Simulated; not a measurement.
# BiW3Cs, a composed functional: a self-consistent calculation at fixed positions

Program: an electronic-structure code (development build), plane waves with its own PAW datasets. The cell is a known structure type with other elements put in, at an estimated volume. It was generated, and needn't be a real material.

## Input

Lengths are in Å, energies in eV and positions fractional. Keys for the starting density, mixing and convergence are left out.

```yaml
crystal:
  lattice:
    - [4.9988122, 0.0, 0.0]
    - [0.0, 4.9988122, 0.0]
    - [0.0, 0.0, 4.9988122]
  atoms:
    - { symbol: Bi, position: [0.0, 0.0, 0.0] }
    - { symbol: W, position: [0.5, 0.0, 0.0] }
    - { symbol: W, position: [0.0, 0.5, 0.0] }
    - { symbol: W, position: [0.0, 0.0, 0.5] }
    - { symbol: Cs, position: [0.5, 0.5, 0.5] }
kpoints:
  mp_grid: { grid: [4, 4, 4], shift: [0.0, 0.0, 0.0] }
magnetization:
  spin_polarized: false
scf:
  occupations: { method: fermi_dirac }
  lower_state_search: "off"
hamiltonian:
  pseudopotentials: { kind: paw }
  xc: { exchange: rpw86, correlation: none }
basis:
  ecutwfc: 420
```

## Result

- Free energy: -48977.0121 eV per cell, -9795.4024 eV per atom (its zero depends on the PAW datasets)
- Energy extrapolated to zero smearing: -48976.8867 eV per cell
- Valence electrons: 66
- k-points at the start of the run: 10
- Spin: not polarised

Electrons near each atom are the smooth valence density's integral over a sphere (radii in Å: Bi 1.40, W 1.40, Cs 1.40). The spheres may overlap, only waves up to 11 Å⁻¹ are summed, and the values aren't ionic charges.

| Atom | Electrons |
|---|---|
| Bi 1 | 13.91 |
| W 2 | 12.36 |
| W 3 | 12.36 |
| W 4 | 12.36 |
| Cs 5 | 6.77 |

Long-wave Fourier components of the smooth valence density, as its integral over the cell times exp(-iG·r), in electrons:

| h k l | d, Å | Re | Im |
|---|---|---|---|
| 0 0 1 | 4.999 | 16.5 | 0.00 |
| 0 1 0 | 4.999 | 16.5 | 0.00 |
| 1 0 0 | 4.999 | 16.5 | 0.00 |
| 0 1 1 | 3.535 | 4.58 | 0.00 |
| 0 1 -1 | 3.535 | 4.58 | 0.00 |
| 1 0 1 | 3.535 | 4.58 | 0.00 |
| 1 0 -1 | 3.535 | 4.58 | 0.00 |
| 1 1 0 | 3.535 | 4.58 | 0.00 |
| 1 -1 0 | 3.535 | 4.58 | 0.00 |
| 1 1 1 | 2.886 | -16.0 | 0.00 |
| 1 1 -1 | 2.886 | -16.0 | 0.00 |
| 1 -1 1 | 2.886 | -16.0 | 0.00 |
| 1 -1 -1 | 2.886 | -16.0 | 0.00 |
| 0 0 2 | 2.499 | 25.4 | 0.00 |

This state isn't known to be the ground state.
